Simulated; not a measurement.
# Zr2Te2, PBE: a self-consistent calculation at fixed positions

Program: an electronic-structure code (development build), plane waves with its own PAW datasets. The cell is disordered. It was generated, and needn't be a real material.

## Input

Lengths are in Å, energies in eV and positions fractional. Keys for the starting density, mixing and convergence are left out.

```yaml
crystal:
  lattice:
    - [4.760107, -0.33334, -0.036528]
    - [-0.282756, 4.666818, -0.407878]
    - [-0.120541, 0.563106, 5.227948]
  atoms:
    - { symbol: Zr, position: [0.910423, 0.039739, 0.206863] }
    - { symbol: Zr, position: [0.502928, 0.140764, 0.691486] }
    - { symbol: Te, position: [0.101014, 0.585408, 0.819336] }
    - { symbol: Te, position: [0.362207, 0.629967, 0.321106] }
kpoints:
  mp_grid: { grid: [4, 4, 4], shift: [0.0, 0.0, 0.0] }
magnetization:
  spin_polarized: false
scf:
  occupations: { method: tetrahedron }
  lower_state_search: "off"
hamiltonian:
  pseudopotentials: { kind: paw }
  xc: pbe
basis:
  ecutwfc: 420
```

## Result

- Free energy: -22326.7445 eV per cell, -5581.6861 eV per atom (its zero depends on the PAW datasets)
- Valence electrons: 56
- k-points at the start of the run: 36
- Spin: not polarised

Electrons near each atom are the smooth valence density's integral over a sphere (radii in Å: Zr 1.40, Te 1.40). The spheres may overlap, only waves up to 11 Å⁻¹ are summed, and the values aren't ionic charges.

| Atom | Electrons |
|---|---|
| Zr 1 | 9.82 |
| Zr 2 | 9.84 |
| Te 3 | 14.14 |
| Te 4 | 14.17 |

Long-wave Fourier components of the smooth valence density, as the integral over the cell of the density times exp(-iG·r), in electrons:

| h k l | d, Å | Re | Im |
|---|---|---|---|
| 0 0 1 | 5.255 | -0.99 | -0.21 |
| 1 0 0 | 4.729 | 0.59 | -12.2 |
| 0 1 0 | 4.653 | -5.43 | 6.69 |
| 1 0 -1 | 3.579 | 8.86 | -0.16 |
| 1 -1 0 | 3.552 | -11.6 | 11.4 |
| 0 1 1 | 3.513 | 4.93 | -3.65 |
| 0 1 -1 | 3.455 | -5.84 | 4.47 |
| 1 0 1 | 3.455 | 12.3 | 3.79 |
| 1 1 0 | 3.123 | 7.91 | 16.1 |
| 1 -1 -1 | 2.998 | -16.8 | 14.0 |
| 1 -1 1 | 2.891 | 14.2 | -15.2 |
| 1 1 -1 | 2.699 | 6.32 | 20.4 |
| 1 1 1 | 2.670 | -11.4 | -16.0 |
| 0 0 2 | 2.627 | -18.2 | 7.01 |

This state isn't known to be the ground state.
